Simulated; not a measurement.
# Y2Ge4Rh4, a composed functional: a self-consistent calculation at fixed positions

Program: an electronic-structure code (development build), plane waves with its own PAW datasets. The cell is disordered. It was generated, and needn't be a real material.

## Input

Lengths are in Å, energies in eV and positions fractional. Keys for the starting density, mixing and convergence are left out.

```yaml
crystal:
  lattice:
    - [5.62568, 0.705511, -0.84042]
    - [0.42582, 5.515356, -0.184864]
    - [-0.989315, -0.958943, 5.916559]
  atoms:
    - { symbol: "Y", position: [0.099693, 0.035079, 0.847149] }
    - { symbol: "Y", position: [0.637032, 0.457882, 0.732988] }
    - { symbol: Ge, position: [0.025067, 0.082859, 0.384673] }
    - { symbol: Ge, position: [0.909471, 0.515495, 0.452239] }
    - { symbol: Ge, position: [0.235062, 0.675016, 0.403838] }
    - { symbol: Ge, position: [0.33043, 0.243527, 0.30266] }
    - { symbol: Rh, position: [0.188659, 0.520481, 0.865763] }
    - { symbol: Rh, position: [0.613639, 0.15216, 0.054397] }
    - { symbol: Rh, position: [0.593884, 0.942211, 0.625207] }
    - { symbol: Rh, position: [0.50537, 0.778131, 0.180921] }
kpoints:
  mp_grid: { grid: [4, 4, 3], shift: [0.0, 0.0, 0.5] }
magnetization:
  spin_polarized: false
scf:
  occupations: { method: fermi_dirac }
  lower_state_search: "off"
hamiltonian:
  pseudopotentials: { kind: paw }
  xc: { exchange: rpbe, correlation: lyp }
basis:
  ecutwfc: 420
```

## Result

- Free energy: -50540.2024 eV per cell, -5054.0202 eV per atom (its zero depends on the PAW datasets)
- Energy extrapolated to zero smearing: -50540.0837 eV per cell
- Valence electrons: 146
- k-points at the start of the run: 26
- Spin: not polarised

Electrons near each atom are the smooth valence density's integral over a sphere (radii in Å: Y 1.40, Ge 1.40, Rh 1.40). The spheres may overlap, only waves up to 11 Å⁻¹ are summed, and the values aren't ionic charges.

| Atom | Electrons |
|---|---|
| Y 1 | 9.10 |
| Y 2 | 9.10 |
| Ge 3 | 13.35 |
| Ge 4 | 13.28 |
| Ge 5 | 13.44 |
| Ge 6 | 13.44 |
| Rh 7 | 16.40 |
| Rh 8 | 16.37 |
| Rh 9 | 16.38 |
| Rh 10 | 16.40 |

Long-wave Fourier components of the smooth valence density, as its integral over the cell times exp(-iG·r), in electrons:

| h k l | d, Å | Re | Im |
|---|---|---|---|
| 0 0 1 | 5.688 | -11.7 | -11.8 |
| 1 0 0 | 5.366 | -13.4 | -12.1 |
| 0 1 0 | 5.360 | 3.65 | -0.72 |
| 1 0 -1 | 4.641 | -6.99 | -6.30 |
| 0 1 -1 | 4.225 | 4.54 | -1.47 |
| 1 1 0 | 4.110 | -8.92 | 5.65 |
| 1 1 -1 | 4.042 | 16.0 | 12.8 |
| 0 1 1 | 3.642 | 0.99 | -15.4 |
| 1 -1 0 | 3.538 | -17.3 | 17.1 |
| 1 0 1 | 3.433 | -24.5 | 5.30 |
| 1 -1 -1 | 3.142 | -1.85 | 6.96 |
| 1 1 1 | 2.899 | -1.85 | 12.1 |
| 1 0 -2 | 2.887 | -22.5 | -31.1 |
| 1 -1 1 | 2.883 | -2.20 | -0.66 |

This state isn't known to be the ground state.
